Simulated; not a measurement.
# Sr2Se2C6, r2SCAN: a self-consistent calculation at fixed positions

Program: an electronic-structure code (development build), plane waves with its own PAW datasets. The cell is a known structure type with other elements put in, at an estimated volume. It was generated, and needn't be a real material.

## Input

Lengths are in Å, energies in eV and positions fractional. Keys for the starting density, mixing and convergence are left out.

```yaml
crystal:
  lattice:
    - [6.595716, 0.0, 0.0]
    - [0.0, 5.496162, 0.0]
    - [-1.338819, 0.0, 4.267208]
  atoms:
    - { symbol: Sr, position: [0.7016, 0.25, 0.3473] }
    - { symbol: Sr, position: [0.2984, 0.75, 0.6527] }
    - { symbol: Se, position: [0.1566, 0.25, 0.0639] }
    - { symbol: Se, position: [0.8434, 0.75, 0.9361] }
    - { symbol: C, position: [0.1081, 0.25, 0.6735] }
    - { symbol: C, position: [0.8919, 0.75, 0.3265] }
    - { symbol: C, position: [0.3287, 0.4855, 0.1743] }
    - { symbol: C, position: [0.6713, 0.9855, 0.8257] }
    - { symbol: C, position: [0.6713, 0.5145, 0.8257] }
    - { symbol: C, position: [0.3287, 0.0145, 0.1743] }
kpoints:
  mp_grid: { grid: [3, 4, 4], shift: [0.5, 0.5, 0.5] }
magnetization:
  spin_polarized: false
scf:
  occupations: { method: fermi_dirac }
  lower_state_search: "off"
hamiltonian:
  pseudopotentials: { kind: paw }
  xc: r2scan
basis:
  ecutwfc: 500
```

## Result

- Free energy: -19552.3573 eV per cell, -1955.2357 eV per atom (its zero depends on the PAW datasets)
- Energy extrapolated to zero smearing: -19552.2594 eV per cell
- Valence electrons: 76
- k-points at the start of the run: 12
- Spin: not polarised

Electrons near each atom are the smooth valence density's integral over a sphere (radii in Å: Sr 1.40, Se 1.40, C 1.06). The spheres may overlap, only waves up to 11 Å⁻¹ are summed, and the values aren't ionic charges.

| Atom | Electrons |
|---|---|
| Sr 1 | 8.16 |
| Sr 2 | 8.16 |
| Se 3 | 16.72 |
| Se 4 | 16.72 |
| C 5 | 3.78 |
| C 6 | 3.78 |
| C 7 | 3.79 |
| C 8 | 3.79 |
| C 9 | 3.79 |
| C 10 | 3.79 |

Long-wave Fourier components of the smooth valence density, as its integral over the cell times exp(-iG·r), in electrons:

| h k l | d, Å | Re | Im |
|---|---|---|---|
| 1 0 0 | 6.293 | 9.68 | 0.00 |
| 0 0 1 | 4.267 | 18.8 | 0.00 |
| 1 0 -1 | 4.157 | 14.6 | 0.00 |
| 1 1 0 | 4.140 | -13.6 | 0.00 |
| 1 -1 0 | 4.140 | 13.6 | 0.00 |
| 0 1 1 | 3.371 | -13.8 | 0.00 |
| 0 1 -1 | 3.371 | 13.8 | 0.00 |
| 1 1 -1 | 3.315 | -23.4 | 0.00 |
| 1 -1 -1 | 3.315 | 23.4 | 0.00 |
| 2 0 0 | 3.147 | -20.8 | 0.00 |
| 1 0 1 | 3.124 | 4.34 | 0.00 |
| 2 0 -1 | 2.997 | -5.00 | 0.00 |
| 0 2 0 | 2.748 | -24.5 | 0.00 |
| 2 1 0 | 2.731 | -26.9 | 0.00 |

This state isn't known to be the ground state.
